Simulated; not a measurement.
# K2Fe2S4, a composed functional: a self-consistent calculation at fixed positions

Program: an electronic-structure code (development build), plane waves with its own PAW datasets. The cell is a known structure type with other elements put in, at an estimated volume. It was generated, and needn't be a real material.

## Input

Lengths are in Å, energies in eV and positions fractional. Keys for the starting density, mixing and convergence are left out.

```yaml
crystal:
  lattice:
    - [3.22767029, 3.25337635, 0.0]
    - [3.22767029, -3.25337635, 0.0]
    - [0.0, 0.0, -8.96008894]
  atoms:
    - { symbol: K, position: [0.25, 0.75, 0.8019] }
    - { symbol: K, position: [0.75, 0.25, 0.1981] }
    - { symbol: Fe, position: [0.25, 0.75, 0.4068] }
    - { symbol: Fe, position: [0.75, 0.25, 0.5932] }
    - { symbol: S, position: [0.25, 0.75, 0.1504] }
    - { symbol: S, position: [0.75, 0.25, 0.8496] }
    - { symbol: S, position: [0.75, 0.75, 0.5] }
    - { symbol: S, position: [0.25, 0.25, 0.5] }
kpoints:
  mp_grid: { grid: [3, 3, 1], shift: [0, 0, 0] }
magnetization:
  spin_polarized: false
scf:
  occupations: { method: fermi_dirac }
hamiltonian:
  pseudopotentials: { kind: paw }
  xc: { exchange: pbe, correlation: pbe, exx: { coeff: 0.198 } }
basis:
  ecutwfc: 420
```

## Result

The hybrid ran on the mesh above. Its free energy and density were then corrected to a 4×4×2 mesh, by adding the change that a PBE run showed between the two meshes.

- Free energy: -15647.8757 eV per cell, -1955.9845 eV per atom (its zero depends on the PAW datasets)
- Valence electrons: 74
- k-points at the start of the run: 4
- Spin: not polarised

Electrons near each atom are the smooth valence density's integral over a sphere (radii in Å: K 1.40, Fe 1.40, S 1.32). The spheres may overlap, only waves up to 11 Å⁻¹ are summed, and the values aren't ionic charges.

| Atom | Electrons |
|---|---|
| K 1 | 7.84 |
| K 2 | 7.84 |
| Fe 3 | 15.53 |
| Fe 4 | 15.53 |
| S 5 | 5.19 |
| S 6 | 5.19 |
| S 7 | 5.35 |
| S 8 | 5.35 |

Long-wave Fourier components of the smooth valence density, as its integral over the cell times exp(-iG·r), in electrons:

| h k l | d, Å | Re | Im |
|---|---|---|---|
| 0 0 1 | 8.960 | -24.5 | 0.00 |
| 0 0 2 | 4.480 | 5.42 | 0.00 |
| 0 1 1 | 4.080 | 8.97 | 0.00 |
| 0 1 -1 | 4.080 | -8.97 | 0.00 |
| 1 0 1 | 4.080 | -8.97 | 0.00 |
| 1 0 -1 | 4.080 | 8.97 | 0.00 |
| 1 -1 0 | 3.253 | -34.4 | 0.00 |
| 1 1 0 | 3.228 | 34.2 | 0.00 |
| 0 1 2 | 3.204 | -22.7 | 0.00 |
| 0 1 -2 | 3.204 | 22.7 | 0.00 |
| 1 0 2 | 3.204 | 22.7 | 0.00 |
| 1 0 -2 | 3.204 | -22.7 | 0.00 |
| 1 -1 1 | 3.058 | 7.32 | 0.00 |
| 1 -1 -1 | 3.058 | 7.32 | 0.00 |

This state isn't known to be the ground state.
